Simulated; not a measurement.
# O7Mg2P2, PBE: a self-consistent calculation at fixed positions

Program: an electronic-structure code (development build), plane waves with its own PAW datasets. The cell is disordered. It was generated, and needn't be a real material.

## Input

Lengths are in Å, energies in eV and positions fractional. Keys for the starting density, mixing and convergence are left out.

```yaml
crystal:
  lattice:
    - [4.607892, -0.261029, 0.325647]
    - [0.070642, 4.999251, -0.492646]
    - [-0.26155, 0.193762, 5.148634]
  atoms:
    - { symbol: O, position: [0.201667, 0.536517, 0.921492] }
    - { symbol: O, position: [0.710227, 0.929796, 0.921089] }
    - { symbol: O, position: [0.108732, 0.893555, 0.923844] }
    - { symbol: O, position: [0.810674, 0.484076, 0.63973] }
    - { symbol: O, position: [0.192878, 0.519689, 0.45883] }
    - { symbol: Mg, position: [0.918314, 0.122539, 0.314091] }
    - { symbol: Mg, position: [0.410473, 0.150245, 0.639915] }
    - { symbol: P, position: [0.527636, 0.727157, 0.246432] }
    - { symbol: P, position: [0.426381, 0.2616, 0.139224] }
    - { symbol: O, position: [0.814708, 0.457249, 0.99912] }
    - { symbol: O, position: [0.467077, 0.68436, 0.688662] }
kpoints:
  mp_grid: { grid: [4, 4, 4], shift: [0.0, 0.0, 0.5] }
magnetization:
  spin_polarized: false
scf:
  occupations: { method: fermi_dirac }
  lower_state_search: "off"
hamiltonian:
  pseudopotentials: { kind: paw }
  xc: pbe
basis:
  ecutwfc: 420
```

## Result

- Free energy: -9307.9137 eV per cell, -846.1740 eV per atom (its zero depends on the PAW datasets)
- Energy extrapolated to zero smearing: -9307.8186 eV per cell
- Valence electrons: 72
- k-points at the start of the run: 32
- Spin: not polarised

Electrons near each atom are the smooth valence density's integral over a sphere (radii in Å: O 0.95, Mg 1.40, P 1.39). The spheres may overlap, only waves up to 11 Å⁻¹ are summed, and the values aren't ionic charges.

| Atom | Electrons |
|---|---|
| O 1 | 5.37 |
| O 2 | 5.42 |
| O 3 | 5.37 |
| O 4 | 5.32 |
| O 5 | 5.43 |
| Mg 6 | 8.99 |
| Mg 7 | 8.95 |
| P 8 | 4.33 |
| P 9 | 4.57 |
| O 10 | 5.39 |
| O 11 | 5.34 |

Long-wave Fourier components of the smooth valence density, as its integral over the cell times exp(-iG·r), in electrons:

| h k l | d, Å | Re | Im |
|---|---|---|---|
| 0 0 1 | 5.149 | 2.51 | 7.98 |
| 0 1 0 | 5.009 | -3.77 | -2.39 |
| 1 0 0 | 4.621 | -0.56 | -0.68 |
| 0 1 -1 | 3.704 | 7.99 | 10.5 |
| 0 1 1 | 3.486 | -4.14 | 2.98 |
| 1 -1 0 | 3.481 | -3.48 | 4.70 |
| 1 0 1 | 3.464 | 8.29 | -4.63 |
| 1 0 -1 | 3.414 | 0.83 | 12.7 |
| 1 1 0 | 3.318 | 0.28 | 0.69 |
| 1 -1 1 | 2.957 | 10.2 | -5.63 |
| 1 1 -1 | 2.827 | 2.69 | 10.4 |
| 1 -1 -1 | 2.815 | -10.0 | 1.66 |
| 1 1 1 | 2.752 | 2.39 | -6.43 |
| 0 0 2 | 2.574 | 2.95 | 2.26 |

This state isn't known to be the ground state.
